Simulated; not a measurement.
# NiPt3, a composed functional: a self-consistent calculation at fixed positions

Program: an electronic-structure code (development build), plane waves with its own PAW datasets. The cell is a known structure type with other elements put in, at an estimated volume. It was generated, and needn't be a real material.

## Input

Lengths are in Å, energies in eV and positions fractional. Keys for the starting density, mixing and convergence are left out.

```yaml
crystal:
  lattice:
    - [3.796501, 0.0, 0.0]
    - [0.0, 3.796501, 0.0]
    - [0.0, 0.0, 3.639945]
  atoms:
    - { symbol: Ni, position: [0.0, 0.0, 0.0] }
    - { symbol: Pt, position: [0.5, 0.5, 0.0] }
    - { symbol: Pt, position: [0.0, 0.5, 0.5] }
    - { symbol: Pt, position: [0.5, 0.0, 0.5] }
kpoints:
  mp_grid: { grid: [5, 5, 5], shift: [0.5, 0.5, 0.0] }
magnetization:
  spin_polarized: false
scf:
  occupations: { method: fermi_dirac }
  lower_state_search: "off"
hamiltonian:
  pseudopotentials: { kind: paw }
  xc: { exchange: { rpw86: 0.26, b88: 0.74 }, correlation: vwn5 }
basis:
  ecutwfc: 420
```

## Result

- Free energy: -43878.3234 eV per cell, -10969.5808 eV per atom (its zero depends on the PAW datasets)
- Energy extrapolated to zero smearing: -43878.2256 eV per cell
- Valence electrons: 72
- k-points at the start of the run: 18
- Spin: not polarised

Electrons near each atom are the smooth valence density's integral over a sphere (radii in Å: Ni 1.38, Pt 1.40). The spheres may overlap, only waves up to 11 Å⁻¹ are summed, and the values aren't ionic charges.

| Atom | Electrons |
|---|---|
| Ni 1 | 17.98 |
| Pt 2 | 17.44 |
| Pt 3 | 17.39 |
| Pt 4 | 17.39 |

Long-wave Fourier components of the smooth valence density, as its integral over the cell times exp(-iG·r), in electrons:

| h k l | d, Å | Re | Im |
|---|---|---|---|
| 0 1 0 | 3.796 | 2.02 | 0.00 |
| 1 0 0 | 3.796 | 2.02 | 0.00 |
| 0 0 1 | 3.640 | 2.16 | 0.00 |
| 1 1 0 | 2.684 | 3.17 | 0.00 |
| 1 -1 0 | 2.684 | 3.17 | 0.00 |
| 0 1 1 | 2.627 | 3.24 | 0.00 |
| 0 1 -1 | 2.627 | 3.24 | 0.00 |
| 1 0 1 | 2.627 | 3.24 | 0.00 |
| 1 0 -1 | 2.627 | 3.24 | 0.00 |
| 1 1 1 | 2.160 | 33.0 | 0.00 |
| 1 1 -1 | 2.160 | 33.0 | 0.00 |
| 1 -1 1 | 2.160 | 33.0 | 0.00 |
| 1 -1 -1 | 2.160 | 33.0 | 0.00 |
| 0 2 0 | 1.898 | 27.5 | 0.00 |

This state isn't known to be the ground state.
